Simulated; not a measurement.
# Tl4Hg4, PBE: a self-consistent calculation at fixed positions

Program: an electronic-structure code (development build), plane waves with its own PAW datasets. The cell is strained, with displaced atoms. It was generated, and needn't be a real material.

## Input

Lengths are in Å, energies in eV and positions fractional. Keys for the starting density, mixing and convergence are left out.

```yaml
crystal:
  lattice:
    - [7.415799, 3.860572, -0.031368]
    - [0.128912, 7.463319, 0.035863]
    - [-0.02465, 0.017932, 3.596947]
  atoms:
    - { symbol: Tl, position: [0.233752, 0.117326, 0.50163] }
    - { symbol: Tl, position: [0.26754, 0.605523, 0.480365] }
    - { symbol: Tl, position: [0.753786, 0.365594, 0.510084] }
    - { symbol: Tl, position: [0.751998, 0.858117, 0.515637] }
    - { symbol: Hg, position: [0.016549, 0.956354, 0.050431] }
    - { symbol: Hg, position: [0.98912, 0.503824, 0.001839] }
    - { symbol: Hg, position: [0.48661, 0.2451, 0.030078] }
    - { symbol: Hg, position: [0.481074, 0.75841, 0.95855] }
kpoints:
  mp_grid: { grid: [3, 3, 5], shift: [0.5, 0.5, 0.5] }
magnetization:
  spin_polarized: false
scf:
  occupations: { method: cold, width: 0.1832 }
  lower_state_search: "off"
hamiltonian:
  pseudopotentials: { kind: paw }
  xc: pbe
basis:
  ecutwfc: 420
```

## Result

- Free energy: -101029.5309 eV per cell, -12628.6914 eV per atom (its zero depends on the PAW datasets)
- Energy extrapolated to zero smearing: -101029.5307 eV per cell
- Valence electrons: 132
- k-points at the start of the run: 23
- Spin: not polarised

Electrons near each atom are the smooth valence density's integral over a sphere (radii in Å: Tl 1.40, Hg 1.40). The spheres may overlap, only waves up to 11 Å⁻¹ are summed, and the values aren't ionic charges.

| Atom | Electrons |
|---|---|
| Tl 1 | 11.29 |
| Tl 2 | 11.33 |
| Tl 3 | 11.25 |
| Tl 4 | 11.29 |
| Hg 5 | 18.60 |
| Hg 6 | 18.60 |
| Hg 7 | 18.59 |
| Hg 8 | 18.60 |

Long-wave Fourier components of the smooth valence density, as its integral over the cell times exp(-iG·r), in electrons:

| h k l | d, Å | Re | Im |
|---|---|---|---|
| 1 0 0 | 7.348 | 0.38 | -4.23 |
| 1 1 0 | 6.747 | -0.37 | 0.69 |
| 0 1 0 | 6.560 | -0.09 | 4.97 |
| 2 1 0 | 4.162 | -1.32 | -3.51 |
| 1 -1 0 | 4.030 | -0.64 | -5.81 |
| 1 2 0 | 3.730 | 23.5 | 3.62 |
| 2 0 0 | 3.674 | 23.8 | 5.54 |
| 0 0 1 | 3.597 | 23.0 | -3.21 |
| 2 2 0 | 3.374 | -0.85 | 0.67 |
| 0 2 0 | 3.280 | -1.81 | 6.97 |
| 1 0 -1 | 3.248 | 2.11 | 1.96 |
| 1 0 1 | 3.213 | -2.40 | -8.11 |
| 1 1 1 | 3.178 | 5.15 | -1.56 |
| 0 1 1 | 3.174 | -3.80 | 0.93 |

This state isn't known to be the ground state.
